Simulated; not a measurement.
# ClLuO4Bi2, r2SCAN: a self-consistent calculation at fixed positions

Program: an electronic-structure code (development build), plane waves with its own PAW datasets. The cell is a known structure type with other elements put in, at an estimated volume, with no exact symmetry. It was generated, and needn't be a real material.

## Input

Lengths are in Å, energies in eV and positions fractional. Keys for the starting density, mixing and convergence are left out.

```yaml
crystal:
  lattice:
    - [3.92850194, 0.00691245, 0.00283108]
    - [0.00691245, 3.95520468, 0.00087126]
    - [0.00655667, 0.00201845, 9.12457195]
  atoms:
    - { symbol: Cl, position: [0.005289, 0.937079, 0.487842] }
    - { symbol: Lu, position: [0.016239, 0.997164, 0.013488] }
    - { symbol: O, position: [0.497036, 0.015202, 0.852453] }
    - { symbol: O, position: [0.091398, 0.516866, 0.862156] }
    - { symbol: O, position: [0.576587, 0.974712, 0.146659] }
    - { symbol: O, position: [0.992866, 0.502367, 0.14292] }
    - { symbol: Bi, position: [0.536701, 0.540266, 0.732287] }
    - { symbol: Bi, position: [0.473257, 0.47113, 0.284908] }
kpoints:
  mp_grid: { grid: [5, 5, 2], shift: [0.0, 0.5, 0.5] }
magnetization:
  spin_polarized: false
scf:
  occupations: { method: methfessel_paxton, width: 0.0501 }
  lower_state_search: "off"
hamiltonian:
  pseudopotentials: { kind: paw }
  xc: r2scan
basis:
  ecutwfc: 500
```

## Result

- Free energy: -42929.5358 eV per cell, -5366.1920 eV per atom (its zero depends on the PAW datasets)
- Energy extrapolated to zero smearing: -42929.5358 eV per cell
- Valence electrons: 86
- k-points at the start of the run: 25
- Spin: not polarised

Electrons near each atom are the smooth valence density's integral over a sphere (radii in Å: Cl 1.28, Lu 1.40, O 0.95, Bi 1.40). The spheres may overlap, only waves up to 11 Å⁻¹ are summed, and the values aren't ionic charges.

| Atom | Electrons |
|---|---|
| Cl 1 | 6.19 |
| Lu 2 | 22.91 |
| O 3 | 5.68 |
| O 4 | 5.69 |
| O 5 | 5.69 |
| O 6 | 5.68 |
| Bi 7 | 12.70 |
| Bi 8 | 12.52 |

Long-wave Fourier components of the smooth valence density, as its integral over the cell times exp(-iG·r), in electrons:

| h k l | d, Å | Re | Im |
|---|---|---|---|
| 0 0 1 | 9.125 | 27.1 | -2.32 |
| 0 0 2 | 4.562 | 0.18 | -0.44 |
| 0 1 0 | 3.955 | 4.74 | 3.83 |
| 1 0 0 | 3.929 | 4.76 | -1.80 |
| 0 1 1 | 3.630 | 14.4 | -2.47 |
| 0 1 -1 | 3.628 | 20.6 | 1.10 |
| 1 0 1 | 3.610 | 18.0 | -5.18 |
| 1 0 -1 | 3.606 | 17.1 | 1.16 |
| 0 0 3 | 3.042 | 4.19 | -6.12 |
| 0 1 2 | 2.989 | 35.2 | -3.09 |
| 0 1 -2 | 2.988 | 32.1 | 4.82 |
| 1 0 2 | 2.979 | 40.7 | -7.68 |
| 1 0 -2 | 2.975 | 29.8 | 2.35 |
| 1 1 0 | 2.792 | 16.5 | 3.15 |

This state isn't known to be the ground state.
